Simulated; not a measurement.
# Cl2Cd, r2SCAN: a self-consistent calculation at fixed positions

Program: an electronic-structure code (development build), plane waves with its own PAW datasets. The cell is a crystal's, with a point defect. It was generated, and needn't be a real material.

## Input

Lengths are in Å, energies in eV and positions fractional. Keys for the starting density, mixing and convergence are left out.

```yaml
crystal:
  lattice:
    - [3.638872, 0.06876, 0.00458]
    - [-1.759888, 3.384319, 0.054746]
    - [-1.792663, 1.204746, 5.985148]
  atoms:
    - { symbol: Cl, position: [0.054906, 0.052494, 0.070506] }
    - { symbol: Cd, position: [0.222382, 0.777892, 0.730076] }
    - { symbol: Cl, position: [0.738645, 0.230565, 0.291711] }
kpoints:
  mp_grid: { grid: [6, 5, 3], shift: [0.0, 0.0, 0.5] }
magnetization:
  spin_polarized: false
scf:
  occupations: { method: fermi_dirac, width: 0.0141 }
  lower_state_search: "off"
hamiltonian:
  pseudopotentials: { kind: paw }
  xc: r2scan
basis:
  ecutwfc: 500
```

## Result

- Free energy: -10434.5028 eV per cell, -3478.1676 eV per atom (its zero depends on the PAW datasets)
- Energy extrapolated to zero smearing: -10434.5018 eV per cell
- Valence electrons: 34
- k-points at the start of the run: 46
- Spin: not polarised

Electrons near each atom are the smooth valence density's integral over a sphere (radii in Å: Cl 1.28, Cd 1.40). The spheres may overlap, only waves up to 11 Å⁻¹ are summed, and the values aren't ionic charges.

| Atom | Electrons |
|---|---|
| Cl 1 | 6.16 |
| Cd 2 | 18.38 |
| Cl 3 | 6.16 |

Long-wave Fourier components of the smooth valence density, as the integral over the cell of the density times exp(-iG·r), in electrons:

| h k l | d, Å | Re | Im |
|---|---|---|---|
| 0 0 1 | 5.966 | 1.57 | 9.28 |
| 0 1 0 | 3.335 | 6.75 | 8.84 |
| 0 1 1 | 3.227 | -15.0 | -1.29 |
| 1 0 0 | 3.217 | 5.73 | -11.3 |
| 1 -1 -1 | 3.123 | 1.05 | 11.3 |
| 1 0 -1 | 3.046 | -13.4 | -1.57 |
| 0 0 2 | 2.983 | -13.6 | -4.01 |
| 1 -1 0 | 2.969 | -12.6 | -4.34 |
| 0 1 -1 | 2.672 | 17.3 | -2.33 |
| 1 0 1 | 2.657 | 16.7 | 1.09 |
| 1 -1 -2 | 2.600 | 16.3 | 4.51 |
| 0 1 2 | 2.513 | 2.86 | -11.8 |
| 1 0 -2 | 2.390 | 4.14 | 10.5 |
| 1 -1 1 | 2.354 | 7.76 | -8.75 |

This state isn't known to be the ground state.
